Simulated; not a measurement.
# Pd2LaAl3, r2SCAN: a self-consistent calculation at fixed positions

Program: an electronic-structure code (development build), plane waves with its own PAW datasets. The cell matches entry 1522022 of the Crystallography Open Database, at 0.980 times its volume per atom.

## Input

Lengths are in Å, energies in eV and positions fractional. Keys for the starting density, mixing and convergence are left out.

```yaml
crystal:
  lattice:
    - [5.471732, 0.0, 0.0]
    - [-2.735866, 4.738662, 0.0]
    - [0.0, 0.0, 4.198727]
  atoms:
    - { symbol: Pd, position: [0.3333, 0.6667, 0.0] }
    - { symbol: Pd, position: [0.6666, 0.3333, 0.0] }
    - { symbol: La, position: [0.0, 0.0, 0.0] }
    - { symbol: Al, position: [0.5, 0.0, 0.5] }
    - { symbol: Al, position: [0.5, 0.5, 0.5] }
    - { symbol: Al, position: [0.0, 0.5, 0.5] }
kpoints:
  mp_grid: { grid: [4, 4, 4], shift: [0.0, 0.0, 0.5] }
magnetization:
  spin_polarized: false
scf:
  occupations: { method: fermi_dirac }
  lower_state_search: "off"
hamiltonian:
  pseudopotentials: { kind: paw }
  xc: r2scan
basis:
  ecutwfc: 500
```

## Result

- Free energy: -21862.6672 eV per cell, -3643.7779 eV per atom (its zero depends on the PAW datasets)
- Energy extrapolated to zero smearing: -21862.6144 eV per cell
- Valence electrons: 56
- k-points at the start of the run: 14
- Spin: not polarised

Electrons near each atom are the smooth valence density's integral over a sphere (radii in Å: Pd 1.40, La 1.40, Al 1.40). The spheres may overlap, only waves up to 11 Å⁻¹ are summed, and the values aren't ionic charges.

| Atom | Electrons |
|---|---|
| Pd 1 | 17.51 |
| Pd 2 | 17.51 |
| La 3 | 8.21 |
| Al 4 | 2.28 |
| Al 5 | 2.28 |
| Al 6 | 2.28 |

Long-wave Fourier components of the smooth valence density, as its integral over the cell times exp(-iG·r), in electrons:

| h k l | d, Å | Re | Im |
|---|---|---|---|
| 0 1 0 | 4.739 | -9.55 | 0.00 |
| 1 0 0 | 4.739 | -9.56 | 0.00 |
| 1 -1 0 | 4.739 | -9.56 | 0.00 |
| 0 0 1 | 4.199 | 31.0 | 0.00 |
| 0 1 1 | 3.143 | -7.22 | 0.00 |
| 0 1 -1 | 3.143 | -7.22 | 0.00 |
| 1 0 1 | 3.143 | -7.22 | 0.00 |
| 1 0 -1 | 3.143 | -7.22 | 0.00 |
| 1 -1 1 | 3.143 | -7.22 | 0.00 |
| 1 -1 -1 | 3.143 | -7.22 | 0.00 |
| 1 1 0 | 2.736 | 24.5 | 0.01 |
| 1 -2 0 | 2.736 | 24.5 | 0.01 |
| 2 -1 0 | 2.736 | 24.5 | 0.01 |
| 0 2 0 | 2.369 | -6.80 | 0.00 |

This state isn't known to be the ground state.
